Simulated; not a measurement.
# LuGe2, PBE: a self-consistent calculation at fixed positions

Program: an electronic-structure code (development build), plane waves with its own PAW datasets. The cell is a known structure type with other elements put in, then strained and with its atoms displaced. It was generated, and needn't be a real material.

## Input

Lengths are in Å, energies in eV and positions fractional. Keys for the starting density, mixing and convergence are left out.

```yaml
crystal:
  lattice:
    - [0.039513, 3.02081, 3.078065]
    - [3.180444, -0.026881, 3.144459]
    - [3.149114, 3.055875, 0.004449]
  atoms:
    - { symbol: Lu, position: [0.965907, 0.011712, 0.988086] }
    - { symbol: Ge, position: [0.26452, 0.234237, 0.2411] }
    - { symbol: Ge, position: [0.731999, 0.746883, 0.786989] }
kpoints:
  mp_grid: { grid: [5, 5, 5], shift: [0.5, 0.0, 0.0] }
magnetization:
  spin_polarized: false
scf:
  occupations: { method: fermi_dirac }
  lower_state_search: "off"
hamiltonian:
  pseudopotentials: { kind: paw }
  xc: pbe
basis:
  ecutwfc: 420
```

## Result

- Free energy: -23321.7369 eV per cell, -7773.9123 eV per atom (its zero depends on the PAW datasets)
- Energy extrapolated to zero smearing: -23321.7076 eV per cell
- Valence electrons: 53
- k-points at the start of the run: 63
- Spin: not polarised

Electrons near each atom are the smooth valence density's integral over a sphere (radii in Å: Lu 1.40, Ge 1.40). The spheres may overlap, only waves up to 11 Å⁻¹ are summed, and the values aren't ionic charges.

| Atom | Electrons |
|---|---|
| Lu 1 | 23.34 |
| Ge 2 | 13.11 |
| Ge 3 | 13.11 |

Long-wave Fourier components of the smooth valence density, as its integral over the cell times exp(-iG·r), in electrons:

| h k l | d, Å | Re | Im |
|---|---|---|---|
| 0 1 0 | 3.629 | 19.8 | -1.36 |
| 1 1 1 | 3.586 | 16.7 | 4.11 |
| 0 0 1 | 3.582 | 21.8 | 1.16 |
| 1 0 0 | 3.527 | 16.1 | 4.00 |
| 0 1 1 | 3.144 | -1.84 | 0.59 |
| 1 1 0 | 3.108 | -2.26 | 1.10 |
| 1 0 1 | 3.051 | -2.81 | 6.52 |
| 1 2 1 | 2.236 | 29.5 | 2.61 |
| 0 1 -1 | 2.200 | 29.1 | 0.28 |
| 1 1 2 | 2.193 | 28.3 | 2.28 |
| 1 -1 0 | 2.187 | 28.5 | 3.10 |
| 1 0 -1 | 2.186 | 28.5 | 3.39 |
| 2 1 1 | 2.156 | 27.6 | 5.46 |
| 0 2 1 | 1.903 | 8.72 | -0.92 |

This state isn't known to be the ground state.
